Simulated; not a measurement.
# SrAs4Rh6, revPBE: a self-consistent calculation at fixed positions

Program: an electronic-structure code (development build), plane waves with its own PAW datasets. The cell is a slab in vacuum. It was generated, and needn't be a real material.

## Input

Lengths are in Å, energies in eV and positions fractional. Keys for the starting density, mixing and convergence are left out.

```yaml
crystal:
  lattice:
    - [7.161409, 0.0, 0.0]
    - [-0.199206, -3.825419, 0.0]
    - [0.0, 0.0, 21.82390055]
  atoms:
    - { symbol: Sr, position: [0.945184, 0.022367, 0.38948125] }
    - { symbol: As, position: [0.657206, 0.509892, 0.43512015] }
    - { symbol: As, position: [0.230135, 0.46919, 0.43682965] }
    - { symbol: As, position: [0.437422, 0.457908, 0.56115371] }
    - { symbol: Rh, position: [0.255683, 0.979748, 0.51115196], spin: 1.0 }
    - { symbol: Rh, position: [0.63511, 0.974964, 0.50712678], spin: 1.0 }
    - { symbol: Rh, position: [0.463701, 0.997088, 0.40223275], spin: 1.0 }
    - { symbol: As, position: [0.945269, 0.003884, 0.57920193] }
    - { symbol: Rh, position: [0.741441, 0.463358, 0.60867531], spin: 1.0 }
    - { symbol: Rh, position: [0.134773, 0.457103, 0.61051875], spin: 1.0 }
    - { symbol: Rh, position: [0.941975, 0.507327, 0.49689529], spin: 1.0 }
kpoints:
  mp_grid: { grid: [3, 5, 1], shift: [0.0, 0.0, 0.0] }
magnetization:
  spin_polarized: true
scf:
  occupations: { method: fermi_dirac, width: 0.0372 }
hamiltonian:
  pseudopotentials: { kind: paw }
  xc: revpbe
efield:
  axis: 3
  dipole_correction: true
basis:
  ecutwfc: 420
```

## Result

- Free energy: -61440.9533 eV per cell, -5585.5412 eV per atom (its zero depends on the PAW datasets)
- Energy extrapolated to zero smearing: -61440.9471 eV per cell
- Valence electrons: 172
- k-points at the start of the run: 8
- Spin: collinear, with every site's spin moment under 0.01 μB

Electrons near each atom are the smooth valence density's integral over a sphere (radii in Å: Sr 1.40, As 1.40, Rh 1.40). The spheres may overlap, only waves up to 11 Å⁻¹ are summed, and the values aren't ionic charges.

| Atom | Electrons |
|---|---|
| Sr 1 | 8.19 |
| As 2 | 14.50 |
| As 3 | 14.33 |
| As 4 | 14.32 |
| Rh 5 | 16.42 |
| Rh 6 | 16.43 |
| Rh 7 | 16.31 |
| As 8 | 14.51 |
| Rh 9 | 16.25 |
| Rh 10 | 16.34 |
| Rh 11 | 16.44 |

Long-wave Fourier components of the smooth valence density, as its integral over the cell times exp(-iG·r), in electrons:

| h k l | d, Å | Re | Im |
|---|---|---|---|
| 0 0 1 | 21.824 | -152 | 8.09 |
| 0 0 2 | 10.912 | 101 | -12.0 |
| 0 0 3 | 7.275 | -39.8 | 9.87 |
| 1 0 0 | 7.152 | 0.10 | 2.03 |
| 1 0 1 | 6.796 | -1.68 | 11.6 |
| 1 0 -1 | 6.796 | 4.10 | -14.1 |
| 1 0 2 | 5.981 | 0.45 | -20.9 |
| 1 0 -2 | 5.981 | -8.51 | 19.5 |
| 0 0 4 | 5.456 | -8.37 | -3.30 |
| 1 0 3 | 5.100 | 1.85 | 21.7 |
| 1 0 -3 | 5.100 | 9.86 | -16.6 |
| 0 0 5 | 4.365 | 30.7 | -3.76 |
| 1 0 4 | 4.338 | -3.02 | -13.4 |
| 1 0 -4 | 4.338 | -6.11 | 7.38 |

This state isn't known to be the ground state.
